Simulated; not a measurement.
# Cm2Se4, PBE with on-site exact exchange: a self-consistent calculation at fixed positions

Program: an electronic-structure code (development build), plane waves with its own PAW datasets. The cell is a known structure type with other elements put in, at an estimated volume. It was generated, and needn't be a real material.

## Input

Lengths are in Å, energies in eV and positions fractional. Keys for the starting density, mixing and convergence are left out.

```yaml
crystal:
  lattice:
    - [1.7824528, 3.08729413, 0.0]
    - [-1.7824528, 3.08729413, 0.0]
    - [0.0, 0.0, 13.86364699]
  atoms:
    - { symbol: Cm, position: [0.3333, 0.3334, 0.25], spin: 7.0 }
    - { symbol: Cm, position: [0.6666, 0.6667, 0.75], spin: 7.0 }
    - { symbol: Se, position: [0.3333, 0.3334, 0.623], spin: 0.0 }
    - { symbol: Se, position: [0.6666, 0.6667, 0.123], spin: 0.0 }
    - { symbol: Se, position: [0.3333, 0.3334, 0.877], spin: 0.0 }
    - { symbol: Se, position: [0.6667, 0.6667, 0.377], spin: 0.0 }
kpoints:
  mp_grid: { grid: [6, 6, 2], shift: [0.0, 0.0, 0.5] }
magnetization:
  spin_polarized: true
scf:
  occupations: { method: fermi_dirac }
hamiltonian:
  pseudopotentials: { kind: paw }
  xc: pbe
  hubbard:
    projectors: all-electron-ortho-atomic
    sites: [{ species: Cm, l: f, exx: { coeff: 0.17 } }]
basis:
  ecutwfc: 420
```

## Result

- Free energy: -54254.7490 eV per cell, -9042.4582 eV per atom (its zero depends on the PAW datasets)
- Energy extrapolated to zero smearing: -54254.6774 eV per cell
- Valence electrons: 100
- k-points at the start of the run: 36
- Spin: collinear
- Total spin moment of the cell: about 12.1 μB

Electrons near each atom are the smooth valence density's integral over a sphere (radii in Å: Cm 1.40, Se 1.40). The spheres may overlap, only waves up to 11 Å⁻¹ are summed, and the values aren't ionic charges. The spin moments are the program's own, from other spheres that don't overlap.

| Atom | Electrons | Spin moment, μB |
|---|---|---|
| Cm 1 | 15.64 | 6.44 |
| Cm 2 | 15.64 | 6.44 |
| Se 3 | 15.13 | -0.30 |
| Se 4 | 15.14 | -0.30 |
| Se 5 | 15.14 | -0.30 |
| Se 6 | 15.13 | -0.30 |

Long-wave Fourier components of the smooth valence density, as its integral over the cell times exp(-iG·r), in electrons:

| h k l | d, Å | Re | Im |
|---|---|---|---|
| 0 0 2 | 6.932 | -29.6 | 0.00 |
| 0 0 4 | 3.466 | -25.6 | 0.00 |
| 0 1 0 | 3.087 | -32.1 | 0.01 |
| 1 0 0 | 3.087 | -32.1 | -0.01 |
| 1 1 0 | 3.087 | -32.1 | 0.00 |
| 0 1 1 | 3.014 | 9.92 | 0.00 |
| 0 1 -1 | 3.014 | -9.92 | 0.00 |
| 1 0 1 | 3.014 | 9.92 | 0.00 |
| 1 0 -1 | 3.014 | -9.93 | 0.00 |
| 1 1 1 | 3.014 | -9.92 | 0.00 |
| 1 1 -1 | 3.014 | 9.92 | -0.01 |
| 0 1 2 | 2.820 | 8.61 | 0.00 |
| 0 1 -2 | 2.820 | 8.61 | 0.00 |
| 1 0 2 | 2.820 | 8.61 | 0.01 |

This state isn't known to be the ground state. An open f shell has many self-consistent states, and a run often ends in a higher one.
